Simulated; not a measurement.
# NaO2Rh, PBEsol with spin-orbit coupling: a self-consistent calculation at fixed positions

Program: an electronic-structure code (development build), plane waves with its own PAW datasets. The cell is strained, with displaced atoms. It was generated, and needn't be a real material.

## Input

Lengths are in Å, energies in eV and positions fractional. Keys for the starting density, mixing and convergence are left out.

```yaml
crystal:
  lattice:
    - [3.12999, 0.017564, 0.024763]
    - [-1.549784, 2.667693, -0.004879]
    - [0.031244, -1.769835, 5.148535]
  atoms:
    - { symbol: Na, position: [0.016336, 0.96998, 0.96507] }
    - { symbol: O, position: [0.265552, 0.439931, 0.692345] }
    - { symbol: O, position: [0.75539, 0.543077, 0.292571] }
    - { symbol: Rh, position: [0.466196, 0.016031, 0.482109], spin: 1, spin_axis: [0.00574, -0.32508, 0.94567] }
kpoints:
  mp_grid: { grid: [7, 7, 4], shift: [0.5, 0.0, 0.5] }
magnetization:
  noncollinear: true
  spin_orbit: true
scf:
  occupations: { method: fermi_dirac, width: 0.011 }
hamiltonian:
  pseudopotentials: { kind: paw_fr }
  xc: pbesol
basis:
  ecutwfc: 420
```

## Result

- Free energy: -8937.0188 eV per cell, -2234.2547 eV per atom (its zero depends on the PAW datasets)
- Energy extrapolated to zero smearing: -8937.0188 eV per cell
- Valence electrons: 38
- k-points at the start of the run: 196
- Spin: spinor wavefunctions, with every site's spin moment under 0.01 μB

Electrons near each atom are the smooth valence density's integral over a sphere (radii in Å: Na 1.40, O 0.95, Rh 1.40). The spheres may overlap, only waves up to 11 Å⁻¹ are summed, and the values aren't ionic charges.

| Atom | Electrons |
|---|---|
| Na 1 | 8.54 |
| O 2 | 5.72 |
| O 3 | 5.67 |
| Rh 4 | 16.84 |

Long-wave Fourier components of the smooth valence density, as the integral over the cell of the density times exp(-iG·r), in electrons:

| h k l | d, Å | Re | Im |
|---|---|---|---|
| 0 0 1 | 5.153 | -9.81 | -0.02 |
| 1 0 0 | 2.682 | -3.37 | -2.66 |
| 1 -1 0 | 2.644 | -0.19 | -5.02 |
| 0 1 -1 | 2.635 | -3.06 | 1.80 |
| 0 0 2 | 2.576 | 8.14 | 4.08 |
| 1 0 -1 | 2.548 | 7.62 | -0.21 |
| 1 -1 1 | 2.548 | 6.66 | 3.91 |
| 0 1 0 | 2.533 | 7.71 | -0.15 |
| 1 0 1 | 2.239 | 19.7 | 3.06 |
| 1 -1 -1 | 2.196 | 17.7 | -2.17 |
| 0 1 -2 | 2.195 | 19.1 | -4.11 |
| 1 -1 2 | 2.040 | 1.00 | -2.81 |
| 0 1 1 | 2.029 | 1.61 | 2.41 |
| 1 0 -2 | 2.023 | 1.37 | -3.26 |

This state isn't known to be the ground state.
